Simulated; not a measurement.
# Li2Ca2O4, a composed functional: a self-consistent calculation at fixed positions

Program: an electronic-structure code (development build), plane waves with its own PAW datasets. The cell is a known structure type with other elements put in, at an estimated volume. It was generated, and needn't be a real material.

## Input

Lengths are in Å, energies in eV and positions fractional. Keys for the starting density, mixing and convergence are left out.

```yaml
crystal:
  lattice:
    - [0.0, 4.470557, 0.0]
    - [4.470557, 0.0, 0.0]
    - [2.235279, 2.235279, -5.158335]
  atoms:
    - { symbol: Li, position: [0.5, 0.5, 0.0] }
    - { symbol: Li, position: [0.25, 0.75, 0.5] }
    - { symbol: Ca, position: [0.0, 0.0, 0.0] }
    - { symbol: Ca, position: [0.75, 0.25, 0.5] }
    - { symbol: O, position: [0.2234, 0.2234, 0.5532] }
    - { symbol: O, position: [0.9734, 0.4734, 0.0532] }
    - { symbol: O, position: [0.5266, 0.0266, 0.9468] }
    - { symbol: O, position: [0.7766, 0.7766, 0.4468] }
kpoints:
  mp_grid: { grid: [5, 5, 4], shift: [0.5, 0.5, 0.5] }
magnetization:
  spin_polarized: false
scf:
  occupations: { method: fermi_dirac }
  lower_state_search: "off"
hamiltonian:
  pseudopotentials: { kind: paw }
  xc: { exchange: r2scan, correlation: pbe }
basis:
  ecutwfc: 500
```

## Result

- Free energy: -6333.4295 eV per cell, -791.6787 eV per atom (its zero depends on the PAW datasets)
- Energy extrapolated to zero smearing: -6333.2783 eV per cell
- Valence electrons: 50
- k-points at the start of the run: 30
- Spin: not polarised

Electrons near each atom are the smooth valence density's integral over a sphere (radii in Å: Li 1.40, Ca 1.40, O 0.95). The spheres may overlap, only waves up to 11 Å⁻¹ are summed, and the values aren't ionic charges.

| Atom | Electrons |
|---|---|
| Li 1 | 2.67 |
| Li 2 | 2.67 |
| Ca 3 | 8.81 |
| Ca 4 | 8.81 |
| O 5 | 5.59 |
| O 6 | 5.59 |
| O 7 | 5.59 |
| O 8 | 5.59 |

Long-wave Fourier components of the smooth valence density, as its integral over the cell times exp(-iG·r), in electrons:

| h k l | d, Å | Re | Im |
|---|---|---|---|
| 0 1 0 | 4.102 | 6.68 | -6.68 |
| 0 1 1 | 4.102 | 6.68 | 6.68 |
| 1 0 0 | 4.102 | 6.68 | 6.68 |
| 1 0 1 | 4.102 | 6.68 | -6.68 |
| 0 1 2 | 2.726 | -0.63 | 0.63 |
| 0 1 -1 | 2.726 | -0.63 | -0.63 |
| 1 0 2 | 2.726 | -0.63 | -0.63 |
| 1 0 -1 | 2.726 | -0.63 | 0.63 |
| 1 1 0 | 2.695 | -2.03 | 0.00 |
| 1 1 2 | 2.695 | -2.03 | 0.00 |
| 1 -1 1 | 2.695 | -2.03 | 0.00 |
| 1 -1 -1 | 2.695 | -2.03 | 0.00 |
| 0 0 2 | 2.579 | 26.1 | 0.00 |
| 0 2 1 | 2.235 | 25.5 | 0.00 |

This state isn't known to be the ground state.
